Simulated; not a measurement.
# Sc3Ag3In3, a composed functional: a self-consistent calculation at fixed positions

Program: an electronic-structure code (development build), plane waves with its own PAW datasets. The cell is a known structure type with other elements put in, at an estimated volume, with no exact symmetry. It was generated, and needn't be a real material.

## Input

Lengths are in Å, energies in eV and positions fractional. Keys for the starting density, mixing and convergence are left out.

```yaml
crystal:
  lattice:
    - [3.48708367, 6.14870595, 0.06992399]
    - [-3.57832043, 6.20138151, -0.08221117]
    - [0.09320971, -0.00434678, 4.39073441]
  atoms:
    - { symbol: Sc, position: [0.536844, 0.44256, 0.479393] }
    - { symbol: Sc, position: [0.425495, 0.990666, 0.48027] }
    - { symbol: Sc, position: [0.991964, 0.592576, 0.461577] }
    - { symbol: Ag, position: [0.283519, 0.746238, 0.98832] }
    - { symbol: Ag, position: [0.743895, 0.01429, 0.044184] }
    - { symbol: Ag, position: [0.999914, 0.244606, 0.965164] }
    - { symbol: In, position: [0.648857, 0.691664, 0.970486] }
    - { symbol: In, position: [0.311154, 0.361628, 0.968215] }
    - { symbol: In, position: [0.982038, 0.947935, 0.528479] }
kpoints:
  mp_grid: { grid: [3, 3, 4], shift: [0.0, 0.0, 0.5] }
magnetization:
  spin_polarized: false
scf:
  occupations: { method: fermi_dirac }
  lower_state_search: "off"
hamiltonian:
  pseudopotentials: { kind: paw }
  xc: { exchange: b88, correlation: pbe }
basis:
  ecutwfc: 420
```

## Result

- Free energy: -46102.2000 eV per cell, -5122.4667 eV per atom (its zero depends on the PAW datasets)
- Energy extrapolated to zero smearing: -46102.1032 eV per cell
- Valence electrons: 129
- k-points at the start of the run: 18
- Spin: not polarised

Electrons near each atom are the smooth valence density's integral over a sphere (radii in Å: Sc 1.40, Ag 1.40, In 1.40). The spheres may overlap, only waves up to 11 Å⁻¹ are summed, and the values aren't ionic charges.

| Atom | Electrons |
|---|---|
| Sc 1 | 9.40 |
| Sc 2 | 9.39 |
| Sc 3 | 9.55 |
| Ag 4 | 18.32 |
| Ag 5 | 18.21 |
| Ag 6 | 18.05 |
| In 7 | 11.80 |
| In 8 | 11.73 |
| In 9 | 11.70 |

Long-wave Fourier components of the smooth valence density, as its integral over the cell times exp(-iG·r), in electrons:

| h k l | d, Å | Re | Im |
|---|---|---|---|
| 1 1 0 | 6.175 | 10.2 | 3.31 |
| 0 1 0 | 6.168 | 9.27 | 6.36 |
| 1 0 0 | 6.090 | 5.03 | -1.34 |
| 0 0 1 | 4.388 | 31.1 | 1.75 |
| 0 1 -1 | 3.642 | 0.69 | -1.45 |
| 1 0 1 | 3.623 | 4.76 | 1.98 |
| 1 1 -1 | 3.579 | -3.02 | -9.08 |
| 1 2 0 | 3.579 | 4.36 | 15.5 |
| 1 1 1 | 3.574 | 10.7 | -5.07 |
| 2 1 0 | 3.533 | -3.86 | -10.8 |
| 1 -1 0 | 3.530 | 3.73 | 23.4 |
| 0 1 1 | 3.513 | 4.09 | -6.51 |
| 1 0 -1 | 3.501 | -4.99 | -3.81 |
| 2 2 0 | 3.087 | -4.05 | 3.97 |

This state isn't known to be the ground state.
